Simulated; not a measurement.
# Cr3S4, r2SCAN +U: a self-consistent calculation at fixed positions

Program: an electronic-structure code (development build), plane waves with its own PAW datasets. The cell matches entry 9007442 of the Crystallography Open Database, at 0.968 times its volume per atom.

## Input

Lengths are in Å, energies in eV and positions fractional. Keys for the starting density, mixing and convergence are left out.

```yaml
crystal:
  lattice:
    - [-2.96174643, 1.69523544, 5.57238923]
    - [2.6699167, -1.69523544, 5.57238923]
    - [2.96174643, 1.69523544, -5.57238923]
  atoms:
    - { symbol: Cr, position: [0.0, 0.0, 0.0], spin: 3.0 }
    - { symbol: Cr, position: [0.263, 0.251, 0.988], spin: 3.0 }
    - { symbol: Cr, position: [0.737, 0.749, 0.012], spin: 3.0 }
    - { symbol: S, position: [0.3635, 0.7185, 0.355] }
    - { symbol: S, position: [0.6365, 0.2815, 0.645] }
    - { symbol: S, position: [0.876, 0.196, 0.32] }
    - { symbol: S, position: [0.124, 0.804, 0.68] }
kpoints:
  mp_grid: { grid: [6, 4, 6], shift: [0.5, 0.0, 0.0] }
magnetization:
  spin_polarized: true
scf:
  occupations: { method: cold, width: 0.2031 }
  lower_state_search: full
hamiltonian:
  pseudopotentials: { kind: paw }
  xc: r2scan
  hubbard:
    projectors: all-electron-ortho-atomic
    sites: [{ species: Cr, l: d, u: 2.56, j: 0.5 }]
basis:
  ecutwfc: 500
```

## Result

- Free energy: -13774.4764 eV per cell, -1967.7823 eV per atom (its zero depends on the PAW datasets)
- Energy extrapolated to zero smearing: -13774.4791 eV per cell
- Valence electrons: 66
- k-points at the start of the run: 72 (the crystal's symmetry wasn't imposed)
- Spin: collinear
- Total spin moment of the cell: about 4.0 μB

Electrons near each atom are the smooth valence density's integral over a sphere (radii in Å: Cr 1.40, S 1.32). The spheres may overlap, only waves up to 11 Å⁻¹ are summed, and the values aren't ionic charges. The spin moments are the program's own, from other spheres that don't overlap.

| Atom | Electrons | Spin moment, μB |
|---|---|---|
| Cr 1 | 13.62 | 3.12 |
| Cr 2 | 13.73 | 2.82 |
| Cr 3 | 13.72 | -2.34 |
| S 4 | 5.69 | -0.05 |
| S 5 | 5.69 | -0.06 |
| S 6 | 5.68 | -0.05 |
| S 7 | 5.68 | -0.04 |

Long-wave Fourier components of the smooth valence density, as its integral over the cell times exp(-iG·r), in electrons:

| h k l | d, Å | Re | Im |
|---|---|---|---|
| 1 1 -1 | 5.572 | -13.1 | 0.01 |
| 1 0 -1 | 5.079 | 8.59 | 0.00 |
| 0 1 0 | 4.973 | 12.9 | -0.02 |
| 0 1 -1 | 3.244 | 8.57 | -0.01 |
| 1 0 0 | 3.244 | 8.57 | -0.01 |
| 2 1 -2 | 3.139 | 13.1 | 0.02 |
| 1 2 -1 | 3.064 | 12.7 | 0.01 |
| 0 0 1 | 2.904 | 22.3 | 0.00 |
| 1 -1 0 | 2.904 | 22.3 | 0.00 |
| 1 -1 -1 | 2.815 | 22.5 | 0.01 |
| 2 2 -2 | 2.786 | 16.7 | -0.01 |
| 1 1 -2 | 2.590 | -14.3 | 0.00 |
| 2 0 -1 | 2.590 | -14.3 | 0.00 |
| 0 2 -1 | 2.561 | -1.32 | 0.00 |

This state isn't known to be the ground state.
